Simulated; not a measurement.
# O6NiMoSr2, PBE: a self-consistent calculation at fixed positions

Program: an electronic-structure code (development build), plane waves with its own PAW datasets. The cell is strained, with displaced atoms. It was generated, and needn't be a real material.

## Input

Lengths are in Å, energies in eV and positions fractional. Keys for the starting density, mixing and convergence are left out.

```yaml
crystal:
  lattice:
    - [0.078388, 5.647152, -0.011916]
    - [5.65854, 0.078388, 0.027166]
    - [2.849139, 2.871247, -3.928347]
  atoms:
    - { symbol: O, position: [0.243003, 0.2174, 0.508503] }
    - { symbol: O, position: [0.751735, 0.780851, 0.469876] }
    - { symbol: Ni, position: [0.506457, 0.497537, 0.998466] }
    - { symbol: Mo, position: [0.001615, 0.026296, 0.989084] }
    - { symbol: Sr, position: [0.752781, 0.252105, 0.460911] }
    - { symbol: Sr, position: [0.248904, 0.75073, 0.515142] }
    - { symbol: O, position: [0.230119, 0.288151, 0.003577] }
    - { symbol: O, position: [0.278127, 0.765766, 0.011842] }
    - { symbol: O, position: [0.762057, 0.716863, 0.012904] }
    - { symbol: O, position: [0.682756, 0.178858, 0.048635] }
kpoints:
  mp_grid: { grid: [4, 4, 5], shift: [0.5, 0.0, 0.0] }
magnetization:
  spin_polarized: false
scf:
  occupations: { method: fermi_dirac, width: 0.0198 }
  lower_state_search: "off"
hamiltonian:
  pseudopotentials: { kind: paw }
  xc: pbe
basis:
  ecutwfc: 420
```

## Result

- Free energy: -21294.2712 eV per cell, -2129.4271 eV per atom (its zero depends on the PAW datasets)
- Energy extrapolated to zero smearing: -21294.2677 eV per cell
- Valence electrons: 88
- k-points at the start of the run: 40
- Spin: not polarised

Electrons near each atom are the smooth valence density's integral over a sphere (radii in Å: O 0.95, Ni 1.38, Mo 1.40, Sr 1.40). The spheres may overlap, only waves up to 11 Å⁻¹ are summed, and the values aren't ionic charges.

| Atom | Electrons |
|---|---|
| O 1 | 5.70 |
| O 2 | 5.71 |
| Ni 3 | 18.03 |
| Mo 4 | 13.27 |
| Sr 5 | 8.06 |
| Sr 6 | 8.07 |
| O 7 | 5.66 |
| O 8 | 5.63 |
| O 9 | 5.64 |
| O 10 | 5.71 |

Long-wave Fourier components of the smooth valence density, as its integral over the cell times exp(-iG·r), in electrons:

| h k l | d, Å | Re | Im |
|---|---|---|---|
| 0 1 0 | 4.615 | -2.88 | -1.25 |
| 1 0 1 | 4.597 | -2.71 | 1.39 |
| 1 0 0 | 4.578 | -6.91 | 0.18 |
| 0 1 1 | 4.572 | -8.83 | -1.40 |
| 1 1 1 | 4.053 | 21.5 | 0.33 |
| 1 -1 0 | 3.942 | 21.6 | 1.60 |
| 0 0 1 | 3.936 | 22.5 | -3.29 |
| 1 1 0 | 2.829 | 18.6 | 0.16 |
| 0 2 1 | 2.828 | 21.0 | -0.75 |
| 2 0 1 | 2.823 | 21.1 | 0.42 |
| 1 1 2 | 2.818 | 19.1 | -0.46 |
| 1 -1 1 | 2.799 | 19.8 | 2.91 |
| 1 -1 -1 | 2.771 | 19.3 | -0.80 |
| 1 2 1 | 2.437 | 2.14 | -0.20 |

This state isn't known to be the ground state.
